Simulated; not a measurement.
# Zn2Tb2, PBE: a self-consistent calculation at fixed positions

Program: an electronic-structure code (development build), plane waves with its own PAW datasets. The cell matches entry 1541249 of the Crystallography Open Database, at 0.961 times its volume per atom.

## Input

Lengths are in Å, energies in eV and positions fractional. Keys for the starting density, mixing and convergence are left out.

```yaml
crystal:
  lattice:
    - [3.5223869, 0.0, 0.0]
    - [0.0, 7.0447738, 0.0]
    - [0.0, 0.0, 3.5223869]
  atoms:
    - { symbol: Zn, position: [0.5, 0.25, 0.5], spin: 0.0 }
    - { symbol: Zn, position: [0.5, 0.75, 0.5], spin: 0.0 }
    - { symbol: Tb, position: [0.0, 0.0, 0.0], spin: 6.0 }
    - { symbol: Tb, position: [0.0, 0.5, 0.0], spin: 6.0 }
kpoints:
  mp_grid: { grid: [5, 3, 5], shift: [0.0, 0.0, 0.0] }
magnetization:
  spin_polarized: true
scf:
  occupations: { method: fermi_dirac, width: 0.0463 }
hamiltonian:
  pseudopotentials: { kind: paw }
  xc: pbe
basis:
  ecutwfc: 420
```

## Result

- Free energy: -26526.7615 eV per cell, -6631.6904 eV per atom (its zero depends on the PAW datasets)
- Energy extrapolated to zero smearing: -26526.7249 eV per cell
- Valence electrons: 62
- k-points at the start of the run: 38 (the crystal's symmetry wasn't imposed)
- Spin: collinear
- Total spin moment of the cell: about 12.5 μB

Electrons near each atom are the smooth valence density's integral over a sphere (radii in Å: Zn 1.40, Tb 1.40). The spheres may overlap, only waves up to 11 Å⁻¹ are summed, and the values aren't ionic charges. The spin moments are the program's own, from other spheres that don't overlap.

| Atom | Electrons | Spin moment, μB |
|---|---|---|
| Zn 1 | 11.36 | 0.01 |
| Zn 2 | 11.36 | 0.01 |
| Tb 3 | 16.87 | 5.98 |
| Tb 4 | 16.87 | 5.98 |

Long-wave Fourier components of the smooth valence density, as its integral over the cell times exp(-iG·r), in electrons:

| h k l | d, Å | Re | Im |
|---|---|---|---|
| 0 0 1 | 3.522 | 7.40 | 0.00 |
| 0 2 0 | 3.522 | 7.40 | 0.00 |
| 1 0 0 | 3.522 | 7.40 | 0.00 |
| 0 2 1 | 2.491 | 34.6 | 0.00 |
| 0 2 -1 | 2.491 | 34.6 | 0.00 |
| 1 0 1 | 2.491 | 34.6 | 0.00 |
| 1 0 -1 | 2.491 | 34.6 | 0.00 |
| 1 2 0 | 2.491 | 34.5 | 0.00 |
| 1 -2 0 | 2.491 | 34.5 | 0.00 |
| 1 2 1 | 2.034 | 2.97 | 0.00 |
| 1 2 -1 | 2.034 | 2.97 | 0.00 |
| 1 -2 1 | 2.034 | 2.97 | 0.00 |
| 1 -2 -1 | 2.034 | 2.97 | 0.00 |
| 0 0 2 | 1.761 | 24.0 | 0.00 |

This state isn't known to be the ground state. An open f shell has many self-consistent states, and a run often ends in a higher one.
